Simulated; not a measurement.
# Cl24Al8, PBEsol: a self-consistent calculation at fixed positions

Program: an electronic-structure code (development build), plane waves with its own PAW datasets. The cell is strained, with displaced atoms. It was generated, and needn't be a real material.

## Input

Lengths are in Å, energies in eV and positions fractional. Keys for the starting density, mixing and convergence are left out.

```yaml
crystal:
  lattice:
    - [10.580142, 6.168146, 0.052396]
    - [-3.493432, 6.1105, 0.087321]
    - [-0.021382, 0.111117, 8.575874]
  atoms:
    - { symbol: Cl, position: [0.991868, 0.036007, 0.023583] }
    - { symbol: Cl, position: [0.002314, 0.511589, 0.997862] }
    - { symbol: Cl, position: [0.218919, 0.729849, 0.021034] }
    - { symbol: Cl, position: [0.238603, 0.238624, 0.996651] }
    - { symbol: Cl, position: [0.475066, 0.510013, 0.996501] }
    - { symbol: Cl, position: [0.500144, 0.018796, 0.975134] }
    - { symbol: Cl, position: [0.729369, 0.23905, 0.010734] }
    - { symbol: Cl, position: [0.74641, 0.733671, 0.02701] }
    - { symbol: Cl, position: [0.053158, 0.262129, 0.319738] }
    - { symbol: Cl, position: [0.080865, 0.753355, 0.319206] }
    - { symbol: Cl, position: [0.323667, 0.980029, 0.34466] }
    - { symbol: Cl, position: [0.318845, 0.483108, 0.326527] }
    - { symbol: Cl, position: [0.597806, 0.758259, 0.324295] }
    - { symbol: Cl, position: [0.582745, 0.240366, 0.326898] }
    - { symbol: Cl, position: [0.841606, 0.515521, 0.314344] }
    - { symbol: Cl, position: [0.846966, 0.034683, 0.299495] }
    - { symbol: Cl, position: [0.15797, 0.967137, 0.672247] }
    - { symbol: Cl, position: [0.174221, 0.529332, 0.6436] }
    - { symbol: Cl, position: [0.403902, 0.770158, 0.645556] }
    - { symbol: Cl, position: [0.424073, 0.226012, 0.6692] }
    - { symbol: Cl, position: [0.635967, 0.522747, 0.636416] }
    - { symbol: Cl, position: [0.686919, 0.048979, 0.654633] }
    - { symbol: Cl, position: [0.905515, 0.284403, 0.663718] }
    - { symbol: Cl, position: [0.917932, 0.773328, 0.677734] }
    - { symbol: Al, position: [0.010336, 0.979172, 0.528857] }
    - { symbol: Al, position: [0.014609, 0.521341, 0.493143] }
    - { symbol: Al, position: [0.259144, 0.712279, 0.49898] }
    - { symbol: Al, position: [0.240764, 0.243288, 0.488924] }
    - { symbol: Al, position: [0.499591, 0.48933, 0.514521] }
    - { symbol: Al, position: [0.470116, 0.016317, 0.517842] }
    - { symbol: Al, position: [0.749351, 0.271469, 0.499261] }
    - { symbol: Al, position: [0.75241, 0.702553, 0.524971] }
kpoints:
  mp_grid: { grid: [2, 3, 2], shift: [0.0, 0.5, 0.0] }
magnetization:
  spin_polarized: false
scf:
  occupations: { method: fermi_dirac, width: 0.0698 }
  lower_state_search: "off"
hamiltonian:
  pseudopotentials: { kind: paw }
  xc: pbesol
basis:
  ecutwfc: 420
```

## Result

- Free energy: -29669.3136 eV per cell, -927.1660 eV per atom (its zero depends on the PAW datasets)
- Energy extrapolated to zero smearing: -29669.1041 eV per cell
- Valence electrons: 192
- k-points at the start of the run: 8
- Spin: not polarised

Electrons near each atom are the smooth valence density's integral over a sphere (radii in Å: Cl 1.28, Al 1.40). The spheres may overlap, only waves up to 11 Å⁻¹ are summed, and the values aren't ionic charges.

| Atom | Electrons |
|---|---|
| Cl 1 | 5.98 |
| Cl 2 | 5.97 |
| Cl 3 | 5.98 |
| Cl 4 | 5.97 |
| Cl 5 | 5.98 |
| Cl 6 | 5.98 |
| Cl 7 | 5.96 |
| Cl 8 | 5.98 |
| Cl 9 | 6.12 |
| Cl 10 | 6.15 |
| Cl 11 | 6.23 |
| Cl 12 | 6.20 |
| Cl 13 | 6.08 |
| Cl 14 | 6.11 |
| Cl 15 | 6.11 |
| Cl 16 | 6.06 |
| Cl 17 | 6.22 |
| Cl 18 | 6.35 |
| Cl 19 | 6.33 |
| Cl 20 | 6.29 |
| Cl 21 | 6.45 |
| Cl 22 | 6.22 |
| Cl 23 | 6.16 |
| Cl 24 | 6.21 |
| Al 25 | 2.09 |
| Al 26 | 2.05 |
| Al 27 | 2.57 |
| Al 28 | 2.04 |
| Al 29 | 2.40 |
| Al 30 | 2.43 |
| Al 31 | 2.10 |
| Al 32 | 2.11 |

Long-wave Fourier components of the smooth valence density, as the integral over the cell of the density times exp(-iG·r), in electrons:

| h k l | d, Å | Re | Im |
|---|---|---|---|
| 1 0 0 | 12.246 | 3.13 | -0.90 |
| 0 0 1 | 8.574 | -15.9 | -4.51 |
| 1 0 1 | 7.051 | 4.60 | -3.25 |
| 0 1 0 | 7.037 | -0.64 | -0.52 |
| 1 0 -1 | 6.996 | 0.29 | 5.46 |
| 1 1 0 | 6.123 | 4.25 | 3.87 |
| 2 0 0 | 6.123 | 1.05 | -1.12 |
| 1 -1 0 | 6.080 | -5.59 | -1.50 |
| 0 1 1 | 5.507 | 0.61 | 0.00 |
| 0 1 -1 | 5.374 | 1.19 | -4.28 |
| 1 1 1 | 5.045 | -4.32 | 3.56 |
| 2 0 1 | 5.003 | 0.03 | 0.27 |
| 1 -1 -1 | 5.000 | -0.81 | 3.76 |
| 2 0 -1 | 4.963 | 1.96 | -3.64 |

This state isn't known to be the ground state.
